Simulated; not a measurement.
# CeHg2, r2SCANh: a self-consistent calculation at fixed positions

Program: an electronic-structure code (development build), plane waves with its own PAW datasets. The cell is a known structure type with other elements put in, then strained and with its atoms displaced. It was generated, and needn't be a real material.

## Input

Lengths are in Å, energies in eV and positions fractional. Keys for the starting density, mixing and convergence are left out.

```yaml
crystal:
  lattice:
    - [4.943922, -0.021941, -0.044835]
    - [-2.490963, 4.301684, 0.033292]
    - [-0.033423, 0.009361, 3.628474]
  atoms:
    - { symbol: Ce, position: [0.010658, 0.001863, 0.987036] }
    - { symbol: Hg, position: [0.335105, 0.67471, 0.485642] }
    - { symbol: Hg, position: [0.667423, 0.324855, 0.504035] }
kpoints:
  mp_grid: { grid: [3, 3, 3], shift: [0, 0, 0] }
magnetization:
  spin_polarized: false
scf:
  occupations: { method: fermi_dirac, width: 0.0257 }
hamiltonian:
  pseudopotentials: { kind: paw }
  xc: r2scanh
basis:
  ecutwfc: 500
```

## Result

The hybrid ran on the mesh above. Its free energy and density were then corrected to a 4×4×5 mesh, by adding the change that an r2SCAN run showed between the two meshes.

- Free energy: -34243.3783 eV per cell, -11414.4594 eV per atom (its zero depends on the PAW datasets)
- Valence electrons: 52
- k-points at the start of the run: 14
- Spin: not polarised

Electrons near each atom are the smooth valence density's integral over a sphere (radii in Å: Ce 1.40, Hg 1.40). The spheres may overlap, only waves up to 11 Å⁻¹ are summed, and the values aren't ionic charges.

| Atom | Electrons |
|---|---|
| Ce 1 | 9.21 |
| Hg 2 | 18.71 |
| Hg 3 | 18.71 |

Long-wave Fourier components of the smooth valence density, as the integral over the cell of the density times exp(-iG·r), in electrons:

| h k l | d, Å | Re | Im |
|---|---|---|---|
| 1 -1 0 | 4.300 | -9.89 | -0.23 |
| 0 1 0 | 4.290 | -7.13 | -0.11 |
| 1 0 0 | 4.267 | -8.66 | -0.35 |
| 0 0 1 | 3.628 | -22.8 | -0.45 |
| 1 -1 -1 | 2.798 | 15.4 | -1.01 |
| 1 0 -1 | 2.782 | 16.7 | -1.09 |
| 0 1 1 | 2.777 | 15.6 | 0.67 |
| 0 1 -1 | 2.764 | 13.1 | -0.64 |
| 1 -1 1 | 2.748 | 17.4 | 0.42 |
| 1 0 1 | 2.746 | 14.2 | 0.31 |
| 1 -2 0 | 2.485 | 23.7 | -0.34 |
| 2 -1 0 | 2.472 | 23.6 | -0.72 |
| 1 1 0 | 2.466 | 23.5 | -0.38 |
| 2 -2 0 | 2.150 | -5.10 | -0.08 |

This state isn't known to be the ground state. Spin polarisation was switched off, and a magnetic state may lie much lower.
